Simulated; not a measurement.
# Fe2C4Tl2, RPBE with spin-orbit coupling: a self-consistent calculation at fixed positions

Program: an electronic-structure code (development build), plane waves with its own PAW datasets. The cell is a known structure type with other elements put in, at an estimated volume. It was generated, and needn't be a real material.

## Input

Lengths are in Å, energies in eV and positions fractional. Keys for the starting density, mixing and convergence are left out.

```yaml
crystal:
  lattice:
    - [5.50568, 0.0, 0.0]
    - [-2.75284, 4.768062, 0.0]
    - [0.0, -3.178705, 4.833221]
  atoms:
    - { symbol: Fe, position: [0.372, 0.744, 0.116] }
    - { symbol: Fe, position: [0.628, 0.256, 0.884] }
    - { symbol: C, position: [0.5, 0.0, 0.5] }
    - { symbol: C, position: [0.5, 0.0, 0.0] }
    - { symbol: C, position: [0.0, 0.5, 0.0] }
    - { symbol: C, position: [0.5, 0.5, 0.0] }
    - { symbol: Tl, position: [0.124, 0.248, 0.372] }
    - { symbol: Tl, position: [0.876, 0.752, 0.628] }
kpoints:
  mp_grid: { grid: [4, 5, 4], shift: [0.5, 0.0, 0.0] }
magnetization:
  noncollinear: true
  spin_orbit: true
scf:
  occupations: { method: fermi_dirac }
hamiltonian:
  pseudopotentials: { kind: paw_fr }
  xc: rpbe
basis:
  ecutwfc: 420
```

## Result

- Free energy: -32961.3489 eV per cell, -4120.1686 eV per atom (its zero depends on the PAW datasets)
- Energy extrapolated to zero smearing: -32961.3272 eV per cell
- Valence electrons: 74
- k-points at the start of the run: 40
- Spin: spinor wavefunctions, with every site's spin moment under 0.01 μB

Electrons near each atom are the smooth valence density's integral over a sphere (radii in Å: Fe 1.40, C 1.06, Tl 1.40). The spheres may overlap, only waves up to 11 Å⁻¹ are summed, and the values aren't ionic charges.

| Atom | Electrons |
|---|---|
| Fe 1 | 17.86 |
| Fe 2 | 17.86 |
| C 3 | 3.57 |
| C 4 | 4.01 |
| C 5 | 4.01 |
| C 6 | 4.01 |
| Tl 7 | 11.14 |
| Tl 8 | 11.14 |

Long-wave Fourier components of the smooth valence density, as its integral over the cell times exp(-iG·r), in electrons:

| h k l | d, Å | Re | Im |
|---|---|---|---|
| 0 0 1 | 4.833 | 13.5 | 0.00 |
| 1 0 0 | 4.529 | -11.7 | 0.00 |
| 1 -1 0 | 4.529 | -11.7 | 0.00 |
| 0 1 -1 | 4.529 | -11.7 | 0.00 |
| 0 1 0 | 3.984 | -0.81 | 0.00 |
| 1 0 -1 | 3.984 | -0.81 | 0.00 |
| 1 -1 1 | 3.984 | -0.81 | 0.00 |
| 0 1 -2 | 2.886 | -35.5 | 0.00 |
| 1 0 1 | 2.886 | -35.5 | 0.00 |
| 1 -1 -1 | 2.886 | -35.5 | 0.00 |
| 2 -1 0 | 2.753 | 34.1 | 0.00 |
| 1 1 -1 | 2.753 | 34.1 | 0.00 |
| 1 -2 1 | 2.753 | 34.1 | 0.00 |
| 0 1 1 | 2.478 | 1.25 | 0.00 |

This state isn't known to be the ground state.
